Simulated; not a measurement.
# CeN, r2SCAN +U with spin-orbit coupling: a self-consistent calculation at fixed positions

Program: an electronic-structure code (development build), plane waves with its own PAW datasets. The cell is a known structure type with other elements put in, at an estimated volume. It was generated, and needn't be a real material.

## Input

Lengths are in Å, energies in eV and positions fractional. Keys for the starting density, mixing and convergence are left out.

```yaml
crystal:
  lattice:
    - [0.0, 2.50701582, 2.50701582]
    - [2.50701582, 0.0, 2.50701582]
    - [2.50701582, 2.50701582, 0.0]
  atoms:
    - { symbol: Ce, position: [0.0, 0.0, 0.0] }
    - { symbol: "N", position: [0.5, 0.5, 0.5] }
kpoints:
  mp_grid: { grid: [6, 6, 6], shift: [0.0, 0.0, 0.0] }
magnetization:
  noncollinear: true
  spin_orbit: true
scf:
  occupations: { method: fermi_dirac, width: 0.0373 }
hamiltonian:
  pseudopotentials: { kind: paw_fr }
  xc: r2scan
  hubbard:
    projectors: all-electron-ortho-atomic
    sites: [{ species: Ce, l: f, u: 5.27, j: 0.79 }]
    double_counting: amf
basis:
  ecutwfc: 500
```

## Result

- Free energy: -6963.3706 eV per cell, -3481.6853 eV per atom (its zero depends on the PAW datasets)
- Energy extrapolated to zero smearing: -6963.3656 eV per cell
- Valence electrons: 17
- k-points at the start of the run: 16
- Spin: spinor wavefunctions, with every site's spin moment under 0.01 μB

Electrons near each atom are the smooth valence density's integral over a sphere (radii in Å: Ce 1.40, N 1.02). The spheres may overlap, only waves up to 11 Å⁻¹ are summed, and the values aren't ionic charges.

| Atom | Electrons |
|---|---|
| Ce 1 | 9.45 |
| N 2 | 4.88 |

Eigenvalues of the Hubbard occupation matrices (spin and orbital together):

- Ce 1 4f: 0.01 0.01 0.02 0.02 0.02 0.02 0.05 0.05 0.07 0.07 0.07 0.07 0.28 0.28

Long-wave Fourier components of the smooth valence density, as its integral over the cell times exp(-iG·r), in electrons:

| h k l | d, Å | Re | Im |
|---|---|---|---|
| 0 0 1 | 2.895 | 0.87 | 0.00 |
| 0 1 0 | 2.895 | 0.87 | 0.00 |
| 1 0 0 | 2.895 | 0.87 | 0.00 |
| 1 1 1 | 2.895 | 0.87 | 0.00 |
| 0 1 1 | 2.507 | 6.12 | 0.00 |
| 1 0 1 | 2.507 | 6.12 | 0.00 |
| 1 1 0 | 2.507 | 6.12 | 0.00 |
| 0 1 -1 | 1.773 | 2.25 | 0.00 |
| 1 0 -1 | 1.773 | 2.25 | 0.00 |
| 1 1 2 | 1.773 | 2.25 | 0.00 |
| 1 2 1 | 1.773 | 2.25 | 0.00 |
| 1 -1 0 | 1.773 | 2.25 | 0.00 |
| 2 1 1 | 1.773 | 2.25 | 0.00 |
| 0 1 2 | 1.512 | -1.17 | 0.00 |

A later search on this cell and these settings reached a state 595 meV per atom lower, so the state above isn't the ground state. An open f shell has many self-consistent states, and a run often ends in a higher one.
